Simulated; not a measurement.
# CsHgK3, r2SCAN: a self-consistent calculation at fixed positions

Program: an electronic-structure code (development build), plane waves with its own PAW datasets. The cell is a known structure type with other elements put in, then strained and with its atoms displaced. It was generated, and needn't be a real material.

## Input

Lengths are in Å, energies in eV and positions fractional. Keys for the starting density, mixing and convergence are left out.

```yaml
crystal:
  lattice:
    - [5.860285, -0.029569, -0.06434]
    - [-0.029569, 5.69844, 0.000988]
    - [-0.06434, 0.000988, 5.851995]
  atoms:
    - { symbol: Cs, position: [0.992956, 0.999966, 0.001998] }
    - { symbol: Hg, position: [0.499248, 0.489389, 0.492898] }
    - { symbol: K, position: [0.994354, 0.512745, 0.502579] }
    - { symbol: K, position: [0.51731, 0.001102, 0.494671] }
    - { symbol: K, position: [0.500238, 0.488655, 0.997721] }
kpoints:
  mp_grid: { grid: [3, 3, 3], shift: [0.0, 0.5, 0.5] }
magnetization:
  spin_polarized: false
scf:
  occupations: { method: fermi_dirac }
  lower_state_search: "off"
hamiltonian:
  pseudopotentials: { kind: paw }
  xc: r2scan
basis:
  ecutwfc: 500
```

## Result

- Free energy: -24139.0988 eV per cell, -4827.8198 eV per atom (its zero depends on the PAW datasets)
- Energy extrapolated to zero smearing: -24139.0209 eV per cell
- Valence electrons: 56
- k-points at the start of the run: 14
- Spin: not polarised

Electrons near each atom are the smooth valence density's integral over a sphere (radii in Å: Cs 1.40, Hg 1.40, K 1.40). The spheres may overlap, only waves up to 11 Å⁻¹ are summed, and the values aren't ionic charges.

| Atom | Electrons |
|---|---|
| Cs 1 | 6.69 |
| Hg 2 | 18.76 |
| K 3 | 7.93 |
| K 4 | 7.95 |
| K 5 | 7.93 |

Long-wave Fourier components of the smooth valence density, as its integral over the cell times exp(-iG·r), in electrons:

| h k l | d, Å | Re | Im |
|---|---|---|---|
| 1 0 0 | 5.859 | -18.6 | 1.25 |
| 0 0 1 | 5.851 | -18.6 | -0.89 |
| 0 1 0 | 5.698 | -18.5 | -1.16 |
| 1 0 -1 | 4.186 | 14.0 | -1.45 |
| 1 -1 0 | 4.106 | 13.9 | -1.28 |
| 1 0 1 | 4.095 | 13.8 | 0.23 |
| 0 1 1 | 4.082 | 13.8 | 0.39 |
| 0 1 -1 | 4.082 | 13.9 | -0.09 |
| 1 1 0 | 4.064 | 13.8 | 2.69 |
| 1 -1 -1 | 3.386 | 6.48 | 1.17 |
| 1 1 -1 | 3.362 | 6.42 | -0.81 |
| 1 -1 1 | 3.337 | 6.39 | 0.20 |
| 1 1 1 | 3.314 | 6.44 | -1.76 |
| 2 0 0 | 2.929 | 29.6 | -0.39 |

This state isn't known to be the ground state.
